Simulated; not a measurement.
# SrHfO3, a composed functional: a self-consistent calculation at fixed positions

Program: an electronic-structure code (development build), plane waves with its own PAW datasets. The cell matches entry 1521392 of the Crystallography Open Database, at 0.943 times its volume per atom.

## Input

Lengths are in Å, energies in eV and positions fractional. Keys for the starting density, mixing and convergence are left out.

```yaml
crystal:
  lattice:
    - [4.034026, 0.0, 0.0]
    - [0.0, 4.034026, 0.0]
    - [0.0, 0.0, 4.034026]
  atoms:
    - { symbol: Sr, position: [0.0, 0.0, 0.0] }
    - { symbol: Hf, position: [0.5, 0.5, 0.5] }
    - { symbol: O, position: [0.5, 0.5, 0.0] }
    - { symbol: O, position: [0.0, 0.5, 0.5] }
    - { symbol: O, position: [0.5, 0.0, 0.5] }
kpoints:
  mp_grid: { grid: [5, 5, 5], shift: [0.0, 0.0, 0.0] }
magnetization:
  spin_polarized: false
scf:
  occupations: { method: fermi_dirac, width: 0.0104 }
  lower_state_search: "off"
hamiltonian:
  pseudopotentials: { kind: paw }
  xc:
    exchange: { pbe: { weight: 1.0, kappa: 0.998, mu: 0.1565 } }
    correlation: lda
basis:
  ecutwfc: 420
```

## Result

- Free energy: -20989.8425 eV per cell, -4197.9685 eV per atom (its zero depends on the PAW datasets)
- Energy extrapolated to zero smearing: -20989.8425 eV per cell
- Valence electrons: 54
- k-points at the start of the run: 10
- Spin: not polarised

Electrons near each atom are the smooth valence density's integral over a sphere (radii in Å: Sr 1.40, Hf 1.40, O 0.95). The spheres may overlap, only waves up to 11 Å⁻¹ are summed, and the values aren't ionic charges.

| Atom | Electrons |
|---|---|
| Sr 1 | 8.02 |
| Hf 2 | 24.87 |
| O 3 | 5.84 |
| O 4 | 5.84 |
| O 5 | 5.84 |

Long-wave Fourier components of the smooth valence density, as its integral over the cell times exp(-iG·r), in electrons:

| h k l | d, Å | Re | Im |
|---|---|---|---|
| 0 0 1 | 4.034 | -19.4 | 0.00 |
| 0 1 0 | 4.034 | -19.4 | 0.00 |
| 1 0 0 | 4.034 | -19.4 | 0.00 |
| 0 1 1 | 2.853 | 16.8 | 0.00 |
| 0 1 -1 | 2.853 | 16.8 | 0.00 |
| 1 0 1 | 2.853 | 16.8 | 0.00 |
| 1 0 -1 | 2.853 | 16.8 | 0.00 |
| 1 1 0 | 2.853 | 16.8 | 0.00 |
| 1 -1 0 | 2.853 | 16.8 | 0.00 |
| 1 1 1 | 2.329 | 0.06 | 0.00 |
| 1 1 -1 | 2.329 | 0.06 | 0.00 |
| 1 -1 1 | 2.329 | 0.06 | 0.00 |
| 1 -1 -1 | 2.329 | 0.06 | 0.00 |
| 0 0 2 | 2.017 | 24.1 | 0.00 |

This state isn't known to be the ground state.
